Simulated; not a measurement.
# O6Co2Sr4Cl2, r2SCAN +U: a self-consistent calculation at fixed positions

Program: an electronic-structure code (development build), plane waves with its own PAW datasets. The cell is a slab in vacuum. It was generated, and needn't be a real material.

## Input

Lengths are in Å, energies in eV and positions fractional. Keys for the starting density, mixing and convergence are left out.

```yaml
crystal:
  lattice:
    - [3.982311, 0.0, 0.0]
    - [0.0513, -3.98198, 0.0]
    - [0.0, 0.0, 30.38075876]
  atoms:
    - { symbol: O, position: [0.291098, 0.289281, 0.59179237] }
    - { symbol: O, position: [0.781661, 0.759505, 0.52008223] }
    - { symbol: Co, position: [0.290727, 0.282338, 0.65424121], spin: 3.0 }
    - { symbol: Co, position: [0.774815, 0.773925, 0.45663464], spin: -3.0 }
    - { symbol: Sr, position: [0.814616, 0.788735, 0.72021765] }
    - { symbol: Sr, position: [0.257644, 0.249147, 0.39115314] }
    - { symbol: Sr, position: [0.795472, 0.800557, 0.60201306] }
    - { symbol: Sr, position: [0.285177, 0.26203, 0.50946991] }
    - { symbol: Cl, position: [0.264449, 0.262839, 0.27978235] }
    - { symbol: Cl, position: [0.77125, 0.757599, 0.35347621] }
    - { symbol: O, position: [0.805954, 0.285676, 0.66468428] }
    - { symbol: O, position: [0.315389, 0.779401, 0.66541145] }
    - { symbol: O, position: [0.271153, 0.757174, 0.44590522] }
    - { symbol: O, position: [0.782663, 0.268963, 0.44567103] }
kpoints:
  mp_grid: { grid: [5, 5, 1], shift: [0.5, 0.5, 0.0] }
magnetization:
  spin_polarized: true
scf:
  occupations: { method: fermi_dirac }
hamiltonian:
  pseudopotentials: { kind: paw }
  xc: r2scan
  hubbard:
    sites: [{ species: Co, l: d, u_eff: 1.57 }]
    projectors: all-electron-ortho-atomic
efield:
  axis: 3
  dipole_correction: true
  amplitude: -0.016
basis:
  ecutwfc: 500
```

## Result

- Free energy: -30073.0677 eV per cell, -2148.0763 eV per atom (its zero depends on the PAW datasets)
- Energy extrapolated to zero smearing: -30072.9845 eV per cell
- Valence electrons: 124
- k-points at the start of the run: 13
- Spin: collinear
- Total spin moment of the cell: about -2.1 μB

Electrons near each atom are the smooth valence density's integral over a sphere (radii in Å: O 0.95, Co 1.39, Sr 1.40, Cl 1.28). The spheres may overlap, only waves up to 11 Å⁻¹ are summed, and the values aren't ionic charges. The spin moments are the program's own, from other spheres that don't overlap.

| Atom | Electrons | Spin moment, μB |
|---|---|---|
| O 1 | 5.66 | 0.15 |
| O 2 | 5.63 | -0.31 |
| Co 3 | 16.91 | 2.27 |
| Co 4 | 16.68 | -2.79 |
| Sr 5 | 8.01 | -0.01 |
| Sr 6 | 8.03 | 0.00 |
| Sr 7 | 8.04 | -0.01 |
| Sr 8 | 8.04 | 0.01 |
| Cl 9 | 5.89 | -0.77 |
| Cl 10 | 6.23 | -0.06 |
| O 11 | 5.68 | 0.00 |
| O 12 | 5.68 | 0.00 |
| O 13 | 5.68 | -0.17 |
| O 14 | 5.68 | -0.19 |

Long-wave Fourier components of the smooth valence density, as its integral over the cell times exp(-iG·r), in electrons:

| h k l | d, Å | Re | Im |
|---|---|---|---|
| 0 0 1 | 30.381 | -87.1 | 17.3 |
| 0 0 2 | 15.190 | 17.1 | -12.3 |
| 0 0 3 | 10.127 | 18.8 | -12.1 |
| 0 0 4 | 7.595 | -8.56 | 33.9 |
| 0 0 5 | 6.076 | -10.6 | -36.2 |
| 0 0 6 | 5.064 | 13.0 | 20.9 |
| 0 0 7 | 4.340 | -5.01 | -3.32 |
| 1 0 0 | 3.982 | 1.09 | -0.30 |
| 0 1 0 | 3.982 | 0.50 | -0.17 |
| 1 0 1 | 3.948 | 2.80 | -4.47 |
| 1 0 -1 | 3.948 | -4.29 | -2.32 |
| 0 1 1 | 3.948 | 2.90 | -4.20 |
| 0 1 -1 | 3.948 | -4.10 | -2.47 |
| 1 0 2 | 3.852 | -11.6 | 15.3 |

This state isn't known to be the ground state.
